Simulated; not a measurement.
# HoSn, r2SCAN: a self-consistent calculation at fixed positions

Program: an electronic-structure code (development build), plane waves with its own PAW datasets. The cell is a known structure type with other elements put in, at an estimated volume. It was generated, and needn't be a real material.

## Input

Lengths are in Å, energies in eV and positions fractional. Keys for the starting density, mixing and convergence are left out.

```yaml
crystal:
  lattice:
    - [0.0, 2.982502, 2.982502]
    - [2.982502, 0.0, 2.982502]
    - [2.982502, 2.982502, 0.0]
  atoms:
    - { symbol: Ho, position: [0.0, 0.0, 0.0] }
    - { symbol: Sn, position: [0.5, 0.5, 0.5] }
kpoints:
  mp_grid: { grid: [5, 5, 5], shift: [0.0, 0.0, 0.0] }
magnetization:
  spin_polarized: false
scf:
  occupations: { method: gaussian, width: 0.2554 }
  lower_state_search: "off"
hamiltonian:
  pseudopotentials: { kind: paw }
  xc: r2scan
basis:
  ecutwfc: 500
```

## Result

- Free energy: -17367.0696 eV per cell, -8683.5348 eV per atom (its zero depends on the PAW datasets)
- Energy extrapolated to zero smearing: -17366.8626 eV per cell
- Valence electrons: 35
- k-points at the start of the run: 10
- Spin: not polarised

Electrons near each atom are the smooth valence density's integral over a sphere (radii in Å: Ho 1.40, Sn 1.40). The spheres may overlap, only waves up to 11 Å⁻¹ are summed, and the values aren't ionic charges.

| Atom | Electrons |
|---|---|
| Ho 1 | 18.99 |
| Sn 2 | 12.49 |

Long-wave Fourier components of the smooth valence density, as its integral over the cell times exp(-iG·r), in electrons:

| h k l | d, Å | Re | Im |
|---|---|---|---|
| 0 1 0 | 3.444 | 5.58 | 0.00 |
| 1 0 0 | 3.444 | 5.58 | 0.00 |
| 1 1 1 | 3.444 | 5.58 | 0.00 |
| 0 0 1 | 3.444 | 5.58 | 0.00 |
| 0 1 1 | 2.982 | 21.6 | 0.00 |
| 1 0 1 | 2.982 | 21.6 | 0.00 |
| 1 1 0 | 2.982 | 21.6 | 0.00 |
| 1 2 1 | 2.109 | 15.5 | 0.00 |
| 2 1 1 | 2.109 | 15.5 | 0.00 |
| 0 1 -1 | 2.109 | 15.5 | 0.00 |
| 1 0 -1 | 2.109 | 15.5 | 0.00 |
| 1 1 2 | 2.109 | 15.5 | 0.00 |
| 1 -1 0 | 2.109 | 15.5 | 0.00 |
| 0 1 2 | 1.798 | 3.77 | 0.00 |

A later search on this cell and these settings reached a state 118 meV per atom lower, so the state above isn't the ground state.
